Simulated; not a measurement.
# Er2Cs2Se6Zn2, a composed functional: a self-consistent calculation at fixed positions

Program: an electronic-structure code (development build), plane waves with its own PAW datasets. The cell is strained, with displaced atoms. It was generated, and needn't be a real material.

## Input

Lengths are in Å, energies in eV and positions fractional. Keys for the starting density, mixing and convergence are left out.

```yaml
crystal:
  lattice:
    - [4.076371, -0.02722, -0.004234]
    - [2.090475, -8.051296, -0.09428]
    - [0.011166, -0.126537, -10.730399]
  atoms:
    - { symbol: Er, position: [0.995384, 0.003528, 0.005962] }
    - { symbol: Er, position: [0.004798, 0.997941, 0.50778] }
    - { symbol: Cs, position: [0.739456, 0.522989, 0.75122] }
    - { symbol: Cs, position: [0.259755, 0.489347, 0.253943] }
    - { symbol: Se, position: [0.394684, 0.236111, 0.93927] }
    - { symbol: Se, position: [0.60216, 0.766446, 0.437036] }
    - { symbol: Se, position: [0.620637, 0.760788, 0.059018] }
    - { symbol: Se, position: [0.365093, 0.240685, 0.553939] }
    - { symbol: Se, position: [0.044928, 0.887099, 0.749004] }
    - { symbol: Se, position: [0.94166, 0.107264, 0.252413] }
    - { symbol: Zn, position: [0.465497, 0.08584, 0.758158] }
    - { symbol: Zn, position: [0.500936, 0.927301, 0.25378] }
kpoints:
  mp_grid: { grid: [5, 3, 2], shift: [0.0, 0.0, 0.0] }
magnetization:
  spin_polarized: false
scf:
  occupations: { method: fermi_dirac }
  lower_state_search: "off"
hamiltonian:
  pseudopotentials: { kind: paw }
  xc: { exchange: b88, correlation: pbe }
basis:
  ecutwfc: 420
```

## Result

- Free energy: -75178.3069 eV per cell, -6264.8589 eV per atom (its zero depends on the PAW datasets)
- Energy extrapolated to zero smearing: -75177.7154 eV per cell
- Valence electrons: 182
- k-points at the start of the run: 16
- Spin: not polarised

Electrons near each atom are the smooth valence density's integral over a sphere (radii in Å: Er 1.40, Cs 1.40, Se 1.40, Zn 1.40). The spheres may overlap, only waves up to 11 Å⁻¹ are summed, and the values aren't ionic charges.

| Atom | Electrons |
|---|---|
| Er 1 | 19.96 |
| Er 2 | 19.97 |
| Cs 3 | 6.70 |
| Cs 4 | 6.69 |
| Se 5 | 15.12 |
| Se 6 | 15.11 |
| Se 7 | 15.04 |
| Se 8 | 15.05 |
| Se 9 | 15.11 |
| Se 10 | 15.14 |
| Zn 11 | 11.38 |
| Zn 12 | 11.44 |

Long-wave Fourier components of the smooth valence density, as its integral over the cell times exp(-iG·r), in electrons:

| h k l | d, Å | Re | Im |
|---|---|---|---|
| 0 0 1 | 10.728 | -0.24 | -0.43 |
| 0 1 0 | 8.036 | 73.7 | -0.03 |
| 0 1 1 | 6.504 | 11.6 | -1.21 |
| 0 1 -1 | 6.361 | -11.5 | 0.12 |
| 0 0 2 | 5.364 | 17.7 | 0.38 |
| 0 1 2 | 4.510 | 12.0 | -2.31 |
| 0 1 -2 | 4.414 | 9.63 | 0.15 |
| 0 2 0 | 4.018 | 7.53 | -1.06 |
| 1 1 0 | 3.963 | 2.67 | -0.70 |
| 1 0 0 | 3.939 | 0.39 | -1.99 |
| 0 2 1 | 3.792 | -4.18 | -4.74 |
| 0 2 -1 | 3.734 | 4.13 | -1.47 |
| 1 1 1 | 3.727 | -19.6 | 1.38 |
| 1 1 -1 | 3.709 | 19.9 | 3.26 |

This state isn't known to be the ground state.
